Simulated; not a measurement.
# O9BaTa2Sb2, PBE: a self-consistent calculation at fixed positions

Program: an electronic-structure code (development build), plane waves with its own PAW datasets. The cell is a known structure type with other elements put in, then strained and with its atoms displaced. It was generated, and needn't be a real material.

## Input

Lengths are in Å, energies in eV and positions fractional. Keys for the starting density, mixing and convergence are left out.

```yaml
crystal:
  lattice:
    - [0.043571, 4.01772, -0.059956]
    - [3.92184, 0.043571, 0.004747]
    - [1.96724, 2.225995, -12.837185]
  atoms:
    - { symbol: O, position: [0.349551, 0.347024, 0.31712] }
    - { symbol: O, position: [0.663778, 0.669028, 0.680242] }
    - { symbol: Ba, position: [0.988061, 0.001876, 0.003299] }
    - { symbol: Ta, position: [0.414747, 0.41247, 0.17657] }
    - { symbol: Ta, position: [0.59207, 0.585299, 0.823171] }
    - { symbol: O, position: [0.494357, 0.503825, 0.003293] }
    - { symbol: O, position: [0.74374, 0.259205, 0.498379] }
    - { symbol: O, position: [0.247618, 0.752823, 0.500808] }
    - { symbol: O, position: [0.917964, 0.423035, 0.156014] }
    - { symbol: O, position: [0.420901, 0.923247, 0.157071] }
    - { symbol: O, position: [0.074323, 0.581818, 0.843515] }
    - { symbol: O, position: [0.583645, 0.068852, 0.845754] }
    - { symbol: Sb, position: [0.199848, 0.216974, 0.595475] }
    - { symbol: Sb, position: [0.79344, 0.793682, 0.404161] }
kpoints:
  mp_grid: { grid: [5, 5, 2], shift: [0.5, 0.0, 0.0] }
magnetization:
  spin_polarized: false
scf:
  occupations: { method: gaussian, width: 0.0146 }
  lower_state_search: "off"
hamiltonian:
  pseudopotentials: { kind: paw }
  xc: pbe
basis:
  ecutwfc: 420
```

## Result

- Free energy: -43898.7063 eV per cell, -3135.6219 eV per atom (its zero depends on the PAW datasets)
- Energy extrapolated to zero smearing: -43898.7063 eV per cell
- Valence electrons: 120
- k-points at the start of the run: 26
- Spin: not polarised

Electrons near each atom are the smooth valence density's integral over a sphere (radii in Å: O 0.95, Ba 1.40, Ta 1.40, Sb 1.40). The spheres may overlap, only waves up to 11 Å⁻¹ are summed, and the values aren't ionic charges.

| Atom | Electrons |
|---|---|
| O 1 | 5.72 |
| O 2 | 5.69 |
| Ba 3 | 7.45 |
| Ta 4 | 12.01 |
| Ta 5 | 11.88 |
| O 6 | 5.67 |
| O 7 | 5.59 |
| O 8 | 5.59 |
| O 9 | 5.76 |
| O 10 | 5.80 |
| O 11 | 5.75 |
| O 12 | 5.79 |
| Sb 13 | 12.65 |
| Sb 14 | 12.65 |

Long-wave Fourier components of the smooth valence density, as its integral over the cell times exp(-iG·r), in electrons:

| h k l | d, Å | Re | Im |
|---|---|---|---|
| 0 0 1 | 12.805 | -0.92 | -0.46 |
| 0 0 2 | 6.403 | 4.78 | -0.57 |
| 0 0 3 | 4.268 | -22.0 | -0.31 |
| 1 0 1 | 3.986 | -13.1 | 1.31 |
| 1 0 0 | 3.949 | -13.7 | 1.22 |
| 0 1 0 | 3.878 | -14.5 | 0.44 |
| 0 1 1 | 3.874 | -12.2 | 0.24 |
| 1 0 2 | 3.677 | -5.25 | -0.39 |
| 1 0 -1 | 3.592 | -4.35 | -0.67 |
| 0 1 -1 | 3.567 | -3.32 | 0.03 |
| 0 1 2 | 3.559 | -5.52 | 0.30 |
| 1 0 3 | 3.208 | 27.6 | -0.07 |
| 0 0 4 | 3.201 | -14.1 | -0.54 |
| 0 1 -2 | 3.118 | 26.5 | -0.78 |

This state isn't known to be the ground state.
